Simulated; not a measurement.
# O8W2AgLi2, r2SCAN: a self-consistent calculation at fixed positions

Program: an electronic-structure code (development build), plane waves with its own PAW datasets. The cell is a known structure type with other elements put in, at an estimated volume. It was generated, and needn't be a real material.

## Input

Lengths are in Å, energies in eV and positions fractional. Keys for the starting density, mixing and convergence are left out.

```yaml
crystal:
  lattice:
    - [5.037062, 0.0, 0.0]
    - [2.263813, 5.094187, 0.0]
    - [0.417587, 1.972039, 5.620965]
  atoms:
    - { symbol: O, position: [0.2779, 0.2686, 0.089] }
    - { symbol: O, position: [0.7221, 0.7314, 0.911] }
    - { symbol: W, position: [0.2732, 0.9619, 0.3385] }
    - { symbol: W, position: [0.7268, 0.0381, 0.6615] }
    - { symbol: Ag, position: [0.5, 0.5, 0.0] }
    - { symbol: O, position: [0.8479, 0.2218, 0.3494] }
    - { symbol: O, position: [0.1521, 0.7782, 0.6506] }
    - { symbol: Li, position: [0.943, 0.573, 0.236] }
    - { symbol: Li, position: [0.057, 0.427, 0.764] }
    - { symbol: O, position: [0.2377, 0.7505, 0.181] }
    - { symbol: O, position: [0.7623, 0.2495, 0.819] }
    - { symbol: O, position: [0.664, 0.7878, 0.4381] }
    - { symbol: O, position: [0.336, 0.2122, 0.5619] }
kpoints:
  mp_grid: { grid: [4, 4, 3], shift: [0.0, 0.5, 0.0] }
magnetization:
  spin_polarized: false
scf:
  occupations: { method: fermi_dirac }
  lower_state_search: "off"
hamiltonian:
  pseudopotentials: { kind: paw }
  xc: r2scan
basis:
  ecutwfc: 500
```

## Result

- Free energy: -33362.3103 eV per cell, -2566.3316 eV per atom (its zero depends on the PAW datasets)
- Energy extrapolated to zero smearing: -33362.2583 eV per cell
- Valence electrons: 101
- k-points at the start of the run: 24
- Spin: not polarised

Electrons near each atom are the smooth valence density's integral over a sphere (radii in Å: O 0.95, W 1.40, Ag 1.40, Li 1.40). The spheres may overlap, only waves up to 11 Å⁻¹ are summed, and the values aren't ionic charges.

| Atom | Electrons |
|---|---|
| O 1 | 5.82 |
| O 2 | 5.82 |
| W 3 | 13.39 |
| W 4 | 13.39 |
| Ag 5 | 18.53 |
| O 6 | 5.78 |
| O 7 | 5.78 |
| Li 8 | 3.24 |
| Li 9 | 3.24 |
| O 10 | 5.80 |
| O 11 | 5.80 |
| O 12 | 5.77 |
| O 13 | 5.77 |

Long-wave Fourier components of the smooth valence density, as its integral over the cell times exp(-iG·r), in electrons:

| h k l | d, Å | Re | Im |
|---|---|---|---|
| 0 0 1 | 5.621 | 2.59 | 0.00 |
| 0 1 0 | 4.807 | 3.19 | 0.00 |
| 1 0 0 | 4.590 | -14.6 | 0.00 |
| 0 1 1 | 4.453 | -24.9 | 0.00 |
| 1 1 0 | 4.309 | 12.5 | 0.00 |
| 1 1 1 | 3.870 | -4.28 | 0.00 |
| 1 0 -1 | 3.692 | 5.04 | 0.00 |
| 1 0 1 | 3.433 | -28.1 | 0.00 |
| 0 1 -1 | 3.171 | -29.0 | 0.00 |
| 1 1 -1 | 3.097 | 25.5 | 0.00 |
| 0 1 2 | 2.876 | -15.9 | 0.00 |
| 0 0 2 | 2.811 | 4.08 | 0.00 |
| 1 -1 0 | 2.799 | 4.57 | 0.00 |
| 1 -1 -1 | 2.784 | 22.4 | 0.00 |

This state isn't known to be the ground state.
